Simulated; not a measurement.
# Ru3Hf4, a composed functional: a self-consistent calculation at fixed positions

Program: an electronic-structure code (development build), plane waves with its own PAW datasets. The cell is a crystal's, with a point defect. It was generated, and needn't be a real material.

## Input

Lengths are in Å, energies in eV and positions fractional. Keys for the starting density, mixing and convergence are left out.

```yaml
crystal:
  lattice:
    - [3.287212, 3.284919, -3.290233]
    - [-3.284199, 3.283138, 3.291465]
    - [3.280506, 0.002123, 3.28565]
  atoms:
    - { symbol: Ru, position: [0.273051, 0.23713, 0.517048] }
    - { symbol: Ru, position: [0.749998, 0.743488, 0.489288] }
    - { symbol: Ru, position: [0.016586, 0.539026, 0.040866] }
    - { symbol: Hf, position: [0.993578, 0.979314, 0.991855] }
    - { symbol: Hf, position: [0.471172, 0.509518, 0.026485] }
    - { symbol: Hf, position: [0.733734, 0.268074, 0.508249] }
    - { symbol: Hf, position: [0.223911, 0.733965, 0.509414] }
kpoints:
  mp_grid: { grid: [4, 4, 4], shift: [0.0, 0.0, 0.5] }
magnetization:
  spin_polarized: false
scf:
  occupations: { method: fermi_dirac, width: 0.085 }
  lower_state_search: "off"
hamiltonian:
  pseudopotentials: { kind: paw }
  xc:
    exchange: { pbe: { weight: 1.0, kappa: 1.162, mu: 0.1323 } }
    correlation: lda
basis:
  ecutwfc: 420
```

## Result

- Free energy: -80334.4047 eV per cell, -11476.3435 eV per atom (its zero depends on the PAW datasets)
- Energy extrapolated to zero smearing: -80334.3629 eV per cell
- Valence electrons: 152
- k-points at the start of the run: 32
- Spin: not polarised

Electrons near each atom are the smooth valence density's integral over a sphere (radii in Å: Ru 1.40, Hf 1.40). The spheres may overlap, only waves up to 11 Å⁻¹ are summed, and the values aren't ionic charges.

| Atom | Electrons |
|---|---|
| Ru 1 | 15.29 |
| Ru 2 | 15.30 |
| Ru 3 | 15.43 |
| Hf 4 | 24.03 |
| Hf 5 | 24.04 |
| Hf 6 | 24.01 |
| Hf 7 | 24.15 |

Long-wave Fourier components of the smooth valence density, as its integral over the cell times exp(-iG·r), in electrons:

| h k l | d, Å | Re | Im |
|---|---|---|---|
| 1 0 0 | 5.366 | 13.2 | -4.29 |
| 0 1 0 | 5.364 | -17.6 | 7.69 |
| 1 -1 0 | 4.650 | 12.5 | -8.07 |
| 0 0 1 | 4.643 | -13.5 | -2.87 |
| 0 1 1 | 3.513 | -4.05 | 12.9 |
| 1 0 -1 | 3.511 | 10.4 | -5.26 |
| 1 0 1 | 3.511 | 12.7 | -2.87 |
| 0 1 -1 | 3.508 | -9.13 | -0.65 |
| 1 -1 -1 | 3.288 | 40.5 | 10.1 |
| 1 1 0 | 3.284 | 41.6 | 13.9 |
| 1 -1 1 | 3.283 | 42.3 | 8.17 |
| 2 -1 0 | 2.804 | -9.14 | -6.85 |
| 1 -2 0 | 2.803 | 16.8 | -4.62 |
| 2 0 0 | 2.683 | -8.31 | -0.80 |

This state isn't known to be the ground state.
